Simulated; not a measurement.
# Sr2O6Ti2, PBEsol: a self-consistent calculation at fixed positions

Program: an electronic-structure code (development build), plane waves with its own PAW datasets. The cell is a slab in vacuum. It was generated, and needn't be a real material.

## Input

Lengths are in Å, energies in eV and positions fractional. Keys for the starting density, mixing and convergence are left out.

```yaml
crystal:
  lattice:
    - [5.731348, 0.0, 0.0]
    - [2.717573, -4.83681, 0.0]
    - [0.0, 0.0, 20.73650304]
  atoms:
    - { symbol: Sr, position: [0.002418, 0.02509, 0.54707516] }
    - { symbol: Sr, position: [0.665512, 0.668975, 0.4173453] }
    - { symbol: O, position: [0.685639, 0.223248, 0.42446815] }
    - { symbol: O, position: [0.981821, 0.594128, 0.53113573] }
    - { symbol: Ti, position: [0.694378, 0.746195, 0.59009482] }
    - { symbol: Ti, position: [0.380102, 0.326883, 0.47500625] }
    - { symbol: O, position: [0.485935, 0.043769, 0.53603042] }
    - { symbol: O, position: [0.198298, 0.232667, 0.40990518] }
    - { symbol: O, position: [0.153815, 0.749486, 0.42294154] }
    - { symbol: O, position: [0.512483, 0.521723, 0.53178965] }
kpoints:
  mp_grid: { grid: [4, 4, 1], shift: [0.5, 0.5, 0.0] }
magnetization:
  spin_polarized: false
scf:
  occupations: { method: fermi_dirac, width: 0.0859 }
  lower_state_search: "off"
hamiltonian:
  pseudopotentials: { kind: paw }
  xc: pbesol
efield:
  axis: 3
  dipole_correction: true
basis:
  ecutwfc: 420
```

## Result

- Free energy: -15300.7600 eV per cell, -1530.0760 eV per atom (its zero depends on the PAW datasets)
- Energy extrapolated to zero smearing: -15300.6559 eV per cell
- Valence electrons: 80
- k-points at the start of the run: 8
- Spin: not polarised

Electrons near each atom are the smooth valence density's integral over a sphere (radii in Å: Sr 1.40, O 0.95, Ti 1.40). The spheres may overlap, only waves up to 11 Å⁻¹ are summed, and the values aren't ionic charges.

| Atom | Electrons |
|---|---|
| Sr 1 | 8.00 |
| Sr 2 | 7.97 |
| O 3 | 5.54 |
| O 4 | 5.58 |
| Ti 5 | 11.25 |
| Ti 6 | 11.86 |
| O 7 | 5.70 |
| O 8 | 5.45 |
| O 9 | 5.34 |
| O 10 | 5.55 |

Long-wave Fourier components of the smooth valence density, as its integral over the cell times exp(-iG·r), in electrons:

| h k l | d, Å | Re | Im |
|---|---|---|---|
| 0 0 1 | 20.736 | -72.7 | -2.65 |
| 0 0 2 | 10.368 | 53.4 | 4.15 |
| 0 0 3 | 6.912 | -28.4 | -3.50 |
| 0 0 4 | 5.184 | 4.87 | 0.36 |
| 1 0 0 | 4.997 | -9.49 | 4.21 |
| 1 1 0 | 4.864 | -8.48 | 4.90 |
| 1 0 1 | 4.858 | 3.43 | -2.48 |
| 1 0 -1 | 4.858 | 14.5 | -3.24 |
| 0 1 0 | 4.837 | -4.36 | 2.83 |
| 1 1 1 | 4.736 | 8.70 | -8.90 |
| 1 1 -1 | 4.736 | 5.39 | -2.41 |
| 0 1 1 | 4.710 | -2.07 | 1.04 |
| 0 1 -1 | 4.710 | 10.6 | -4.10 |
| 1 0 2 | 4.501 | 1.65 | -1.58 |

This state isn't known to be the ground state.
